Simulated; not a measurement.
# NaLuO2, PBEsol: a self-consistent calculation at fixed positions

Program: an electronic-structure code (development build), plane waves with its own PAW datasets. The cell is a known structure type with other elements put in, at an estimated volume. It was generated, and needn't be a real material.

## Input

Lengths are in Å, energies in eV and positions fractional. Keys for the starting density, mixing and convergence are left out.

```yaml
crystal:
  lattice:
    - [3.29703, 0.0, 0.0]
    - [-1.648515, 2.855316, 0.0]
    - [0.0, -1.90354, 5.647784]
  atoms:
    - { symbol: Na, position: [0.5, 0.0, 0.5] }
    - { symbol: Lu, position: [0.0, 0.0, 0.0] }
    - { symbol: O, position: [0.262, 0.524, 0.786] }
    - { symbol: O, position: [0.738, 0.476, 0.214] }
kpoints:
  mp_grid: { grid: [6, 7, 3], shift: [0.5, 0.5, 0.0] }
magnetization:
  spin_polarized: false
scf:
  occupations: { method: fermi_dirac }
  lower_state_search: "off"
hamiltonian:
  pseudopotentials: { kind: paw }
  xc: pbesol
basis:
  ecutwfc: 420
```

## Result

- Free energy: -17215.2891 eV per cell, -4303.8223 eV per atom (its zero depends on the PAW datasets)
- Energy extrapolated to zero smearing: -17215.2891 eV per cell
- Valence electrons: 46
- k-points at the start of the run: 63
- Spin: not polarised

Electrons near each atom are the smooth valence density's integral over a sphere (radii in Å: Na 1.40, Lu 1.40, O 0.95). The spheres may overlap, only waves up to 11 Å⁻¹ are summed, and the values aren't ionic charges.

| Atom | Electrons |
|---|---|
| Na 1 | 8.36 |
| Lu 2 | 23.20 |
| O 3 | 5.67 |
| O 4 | 5.67 |

Long-wave Fourier components of the smooth valence density, as its integral over the cell times exp(-iG·r), in electrons:

| h k l | d, Å | Re | Im |
|---|---|---|---|
| 0 0 1 | 5.648 | 16.5 | 0.00 |
| 0 0 2 | 2.824 | 15.3 | 0.00 |
| 1 0 0 | 2.816 | 9.41 | 0.00 |
| 1 -1 0 | 2.816 | 9.41 | 0.00 |
| 0 1 -1 | 2.816 | 9.41 | 0.00 |
| 1 0 -1 | 2.706 | 14.2 | 0.00 |
| 1 -1 1 | 2.706 | 14.2 | 0.00 |
| 0 1 0 | 2.706 | 14.2 | 0.00 |
| 0 1 -2 | 2.368 | 27.8 | 0.00 |
| 1 0 1 | 2.368 | 27.8 | 0.00 |
| 1 -1 -1 | 2.368 | 27.8 | 0.00 |
| 0 1 1 | 2.183 | 5.55 | 0.00 |
| 1 0 -2 | 2.183 | 5.55 | 0.00 |
| 1 -1 2 | 2.183 | 5.55 | 0.00 |

This state isn't known to be the ground state.
